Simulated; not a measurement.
# Ir4Ce2Sn4, PBE: a self-consistent calculation at fixed positions

Program: an electronic-structure code (development build), plane waves with its own PAW datasets. The cell is strained, with displaced atoms. It was generated, and needn't be a real material.

## Input

Lengths are in Å, energies in eV and positions fractional. Keys for the starting density, mixing and convergence are left out.

```yaml
crystal:
  lattice:
    - [4.423868, -0.01134, 0.07697]
    - [-0.01134, 4.51122, -0.018741]
    - [0.171835, -0.04184, 10.102482]
  atoms:
    - { symbol: Ir, position: [0.988247, 0.516064, 0.636742] }
    - { symbol: Ir, position: [0.510922, 0.95772, 0.344429] }
    - { symbol: Ce, position: [0.020994, 0.556369, 0.247073] }
    - { symbol: Ce, position: [0.489827, 0.020342, 0.754254] }
    - { symbol: Sn, position: [0.993629, 0.022164, 0.51439] }
    - { symbol: Sn, position: [0.512575, 0.528314, 0.511352] }
    - { symbol: Ir, position: [0.008287, 0.029715, 0.960958] }
    - { symbol: Ir, position: [0.493321, 0.514857, 0.004752] }
    - { symbol: Sn, position: [0.004164, 0.507312, 0.875487] }
    - { symbol: Sn, position: [0.45277, 0.991621, 0.096906] }
kpoints:
  mp_grid: { grid: [4, 4, 2], shift: [0.5, 0.5, 0.0] }
magnetization:
  spin_polarized: false
scf:
  occupations: { method: fermi_dirac }
  lower_state_search: "off"
hamiltonian:
  pseudopotentials: { kind: paw }
  xc: pbe
basis:
  ecutwfc: 420
```

## Result

- Free energy: -84991.2151 eV per cell, -8499.1215 eV per atom (its zero depends on the PAW datasets)
- Energy extrapolated to zero smearing: -84990.9942 eV per cell
- Valence electrons: 148
- k-points at the start of the run: 16
- Spin: not polarised

Electrons near each atom are the smooth valence density's integral over a sphere (radii in Å: Ir 1.40, Ce 1.40, Sn 1.40). The spheres may overlap, only waves up to 11 Å⁻¹ are summed, and the values aren't ionic charges.

| Atom | Electrons |
|---|---|
| Ir 1 | 16.41 |
| Ir 2 | 16.08 |
| Ce 3 | 9.30 |
| Ce 4 | 9.36 |
| Sn 5 | 12.55 |
| Sn 6 | 12.60 |
| Ir 7 | 16.38 |
| Ir 8 | 16.32 |
| Sn 9 | 13.09 |
| Sn 10 | 12.97 |

Long-wave Fourier components of the smooth valence density, as its integral over the cell times exp(-iG·r), in electrons:

| h k l | d, Å | Re | Im |
|---|---|---|---|
| 0 0 1 | 10.098 | 6.62 | 6.18 |
| 0 0 2 | 5.049 | 28.5 | 2.11 |
| 0 1 0 | 4.511 | -0.10 | 6.79 |
| 1 0 0 | 4.422 | 0.41 | -2.95 |
| 0 1 -1 | 4.131 | -3.72 | 12.4 |
| 0 1 1 | 4.106 | 7.75 | -19.2 |
| 1 0 1 | 4.103 | -4.35 | 16.7 |
| 1 0 -1 | 4.000 | -0.51 | -28.8 |
| 1 0 2 | 3.385 | -3.37 | 0.66 |
| 0 1 -2 | 3.378 | -0.64 | -12.4 |
| 0 0 3 | 3.366 | 12.9 | 12.1 |
| 0 1 2 | 3.350 | -1.55 | 6.74 |
| 1 0 -2 | 3.271 | 0.02 | -1.09 |
| 1 -1 0 | 3.166 | -8.95 | 2.56 |

This state isn't known to be the ground state.
